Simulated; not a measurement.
# Yb2Ir4, PBE: a self-consistent calculation at fixed positions

Program: an electronic-structure code (development build), plane waves with its own PAW datasets. The cell matches entry 1523888 of the Crystallography Open Database, at 1.034 times its volume per atom.

## Input

Lengths are in Å, energies in eV and positions fractional. Keys for the starting density, mixing and convergence are left out.

```yaml
crystal:
  lattice:
    - [0.0, 3.77636223, 3.77636223]
    - [3.77636223, 0.0, 3.77636223]
    - [3.77636223, 3.77636223, 0.0]
  atoms:
    - { symbol: Yb, position: [0.0, 0.0, 0.0], spin: 1.0 }
    - { symbol: Yb, position: [0.25, 0.25, 0.25], spin: 1.0 }
    - { symbol: Ir, position: [0.625, 0.625, 0.625], spin: 1.0 }
    - { symbol: Ir, position: [0.125, 0.625, 0.625], spin: 1.0 }
    - { symbol: Ir, position: [0.625, 0.625, 0.125], spin: 1.0 }
    - { symbol: Ir, position: [0.625, 0.125, 0.625], spin: 1.0 }
kpoints:
  mp_grid: { grid: [4, 4, 4], shift: [0.0, 0.0, 0.0] }
magnetization:
  spin_polarized: true
scf:
  occupations: { method: methfessel_paxton, width: 0.1463 }
hamiltonian:
  pseudopotentials: { kind: paw }
  xc: pbe
basis:
  ecutwfc: 420
```

## Result

- Free energy: -75334.8741 eV per cell, -12555.8124 eV per atom (its zero depends on the PAW datasets)
- Energy extrapolated to zero smearing: -75334.8893 eV per cell
- Valence electrons: 116
- k-points at the start of the run: 8
- Spin: collinear
- Total spin moment of the cell: about 0.7 μB

Electrons near each atom are the smooth valence density's integral over a sphere (radii in Å: Yb 1.40, Ir 1.40). The spheres may overlap, only waves up to 11 Å⁻¹ are summed, and the values aren't ionic charges. The spin moments are the program's own, from other spheres that don't overlap.

| Atom | Electrons | Spin moment, μB |
|---|---|---|
| Yb 1 | 22.11 | 0.27 |
| Yb 2 | 22.11 | 0.27 |
| Ir 3 | 16.11 | 0.04 |
| Ir 4 | 16.11 | 0.04 |
| Ir 5 | 16.11 | 0.04 |
| Ir 6 | 16.11 | 0.04 |

Long-wave Fourier components of the smooth valence density, as its integral over the cell times exp(-iG·r), in electrons:

| h k l | d, Å | Re | Im |
|---|---|---|---|
| 0 0 1 | 4.361 | 1.15 | -1.15 |
| 0 1 0 | 4.361 | 1.15 | -1.15 |
| 1 0 0 | 4.361 | 1.15 | -1.15 |
| 1 1 1 | 4.361 | 1.15 | 1.15 |
| 0 1 -1 | 2.670 | 30.3 | 0.00 |
| 1 0 -1 | 2.670 | 30.3 | 0.00 |
| 1 1 2 | 2.670 | 30.3 | 0.00 |
| 1 2 1 | 2.670 | 30.3 | 0.00 |
| 1 -1 0 | 2.670 | 30.3 | 0.00 |
| 2 1 1 | 2.670 | 30.3 | 0.00 |
| 0 2 1 | 2.277 | 23.5 | 23.5 |
| 1 2 2 | 2.277 | 23.5 | -23.5 |
| 2 0 1 | 2.277 | 23.5 | 23.5 |
| 2 1 2 | 2.277 | 23.5 | -23.5 |

This state isn't known to be the ground state.
